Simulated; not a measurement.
# AgIn2C4, r2SCAN: a self-consistent calculation at fixed positions

Program: an electronic-structure code (development build), plane waves with its own PAW datasets. The cell is a slab in vacuum. It was generated, and needn't be a real material.

## Input

Lengths are in Å, energies in eV and positions fractional. Keys for the starting density, mixing and convergence are left out.

```yaml
crystal:
  lattice:
    - [4.8841, 0.0, 0.0]
    - [-0.108689, 4.956873, 0.0]
    - [0.0, 0.0, 20.83894452]
  atoms:
    - { symbol: Ag, position: [0.318359, 0.341704, 0.52293561] }
    - { symbol: In, position: [0.815678, 0.7559, 0.52570468] }
    - { symbol: In, position: [0.812401, 0.307575, 0.40789014] }
    - { symbol: C, position: [0.482921, 0.507926, 0.46060063] }
    - { symbol: C, position: [0.003623, 0.557953, 0.58011333] }
    - { symbol: C, position: [0.057676, 0.026278, 0.45507743] }
    - { symbol: C, position: [0.55604, 0.115301, 0.59210986] }
kpoints:
  mp_grid: { grid: [4, 4, 1], shift: [0.0, 0.0, 0.0] }
magnetization:
  spin_polarized: false
scf:
  occupations: { method: fermi_dirac }
  lower_state_search: "off"
hamiltonian:
  pseudopotentials: { kind: paw }
  xc: r2scan
efield:
  axis: 3
  dipole_correction: true
basis:
  ecutwfc: 500
```

## Result

- Free energy: -19809.9703 eV per cell, -2829.9958 eV per atom (its zero depends on the PAW datasets)
- Energy extrapolated to zero smearing: -19809.8367 eV per cell
- Valence electrons: 61
- k-points at the start of the run: 10
- Spin: not polarised

Electrons near each atom are the smooth valence density's integral over a sphere (radii in Å: Ag 1.40, In 1.40, C 1.06). The spheres may overlap, only waves up to 11 Å⁻¹ are summed, and the values aren't ionic charges.

| Atom | Electrons |
|---|---|
| Ag 1 | 18.60 |
| In 2 | 11.98 |
| In 3 | 11.52 |
| C 4 | 3.80 |
| C 5 | 3.56 |
| C 6 | 3.35 |
| C 7 | 3.06 |

Long-wave Fourier components of the smooth valence density, as its integral over the cell times exp(-iG·r), in electrons:

| h k l | d, Å | Re | Im |
|---|---|---|---|
| 0 0 1 | 20.839 | -56.4 | -0.19 |
| 0 0 2 | 10.419 | 44.2 | -0.71 |
| 0 0 3 | 6.946 | -28.7 | 3.18 |
| 0 0 4 | 5.210 | 14.5 | -6.87 |
| 0 1 0 | 4.957 | -12.6 | -14.1 |
| 1 0 0 | 4.883 | 1.44 | 3.66 |
| 0 1 1 | 4.822 | 7.53 | 12.6 |
| 0 1 -1 | 4.822 | 16.2 | 11.7 |
| 1 0 1 | 4.754 | 3.80 | -4.49 |
| 1 0 -1 | 4.754 | -5.48 | 0.46 |
| 0 1 2 | 4.476 | -2.84 | -7.58 |
| 0 1 -2 | 4.476 | -16.9 | -7.04 |
| 1 0 2 | 4.421 | -8.35 | 1.79 |
| 1 0 -2 | 4.421 | 6.93 | -6.18 |

This state isn't known to be the ground state.
